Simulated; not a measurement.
# Mg2P2Eu, r2SCAN: a self-consistent calculation at fixed positions

Program: an electronic-structure code (development build), plane waves with its own PAW datasets. The cell is a slab in vacuum. It was generated, and needn't be a real material.

## Input

Lengths are in Å, energies in eV and positions fractional. Keys for the starting density, mixing and convergence are left out.

```yaml
crystal:
  lattice:
    - [4.333025, 0.0, 0.0]
    - [0.031296, -10.575986, 0.0]
    - [0.0, 0.0, 10.429412]
  atoms:
    - { symbol: Mg, position: [0.725699, 0.511375, 0.086916] }
    - { symbol: Mg, position: [0.728929, 0.230512, 0.172478] }
    - { symbol: P, position: [0.237188, 0.665113, 0.106048] }
    - { symbol: P, position: [0.213887, 0.069171, 0.154641] }
    - { symbol: Eu, position: [0.751449, 0.87589, 0.114058], spin: 7.0 }
kpoints:
  mp_grid: { grid: [4, 2, 1], shift: [0.0, 0.0, 0.0] }
magnetization:
  spin_polarized: true
scf:
  occupations: { method: gaussian, width: 0.0501 }
hamiltonian:
  pseudopotentials: { kind: paw }
  xc: r2scan
basis:
  ecutwfc: 500
```

## Result

- Free energy: -14150.9410 eV per cell, -2830.1882 eV per atom (its zero depends on the PAW datasets)
- Energy extrapolated to zero smearing: -14150.9382 eV per cell
- Valence electrons: 47
- k-points at the start of the run: 6
- Spin: collinear
- Total spin moment of the cell: about 7.5 μB

Electrons near each atom are the smooth valence density's integral over a sphere (radii in Å: Mg 1.40, P 1.39, Eu 1.40). The spheres may overlap, only waves up to 11 Å⁻¹ are summed, and the values aren't ionic charges. The spin moments are the program's own, from other spheres that don't overlap.

| Atom | Electrons | Spin moment, μB |
|---|---|---|
| Mg 1 | 8.69 | 0.06 |
| Mg 2 | 8.67 | 0.08 |
| P 3 | 4.24 | 0.06 |
| P 4 | 4.27 | -0.07 |
| Eu 5 | 14.68 | 6.73 |

Long-wave Fourier components of the smooth valence density, as its integral over the cell times exp(-iG·r), in electrons:

| h k l | d, Å | Re | Im |
|---|---|---|---|
| 0 1 0 | 10.576 | 4.88 | 4.53 |
| 0 0 1 | 10.429 | 31.0 | -30.7 |
| 0 1 1 | 7.426 | 1.37 | 0.98 |
| 0 1 -1 | 7.426 | 1.17 | 11.4 |
| 0 2 0 | 5.288 | 0.98 | 3.65 |
| 0 0 2 | 5.215 | 0.53 | -35.3 |
| 0 2 1 | 4.716 | 5.13 | 5.54 |
| 0 2 -1 | 4.716 | 1.22 | 2.00 |
| 0 1 2 | 4.677 | -0.38 | 3.51 |
| 0 1 -2 | 4.677 | -8.85 | 11.2 |
| 1 0 0 | 4.333 | -1.11 | 21.5 |
| 1 1 0 | 4.014 | 1.80 | 1.43 |
| 1 -1 0 | 4.005 | 1.50 | -0.41 |
| 1 0 1 | 4.001 | 13.6 | 15.9 |

This state isn't known to be the ground state.
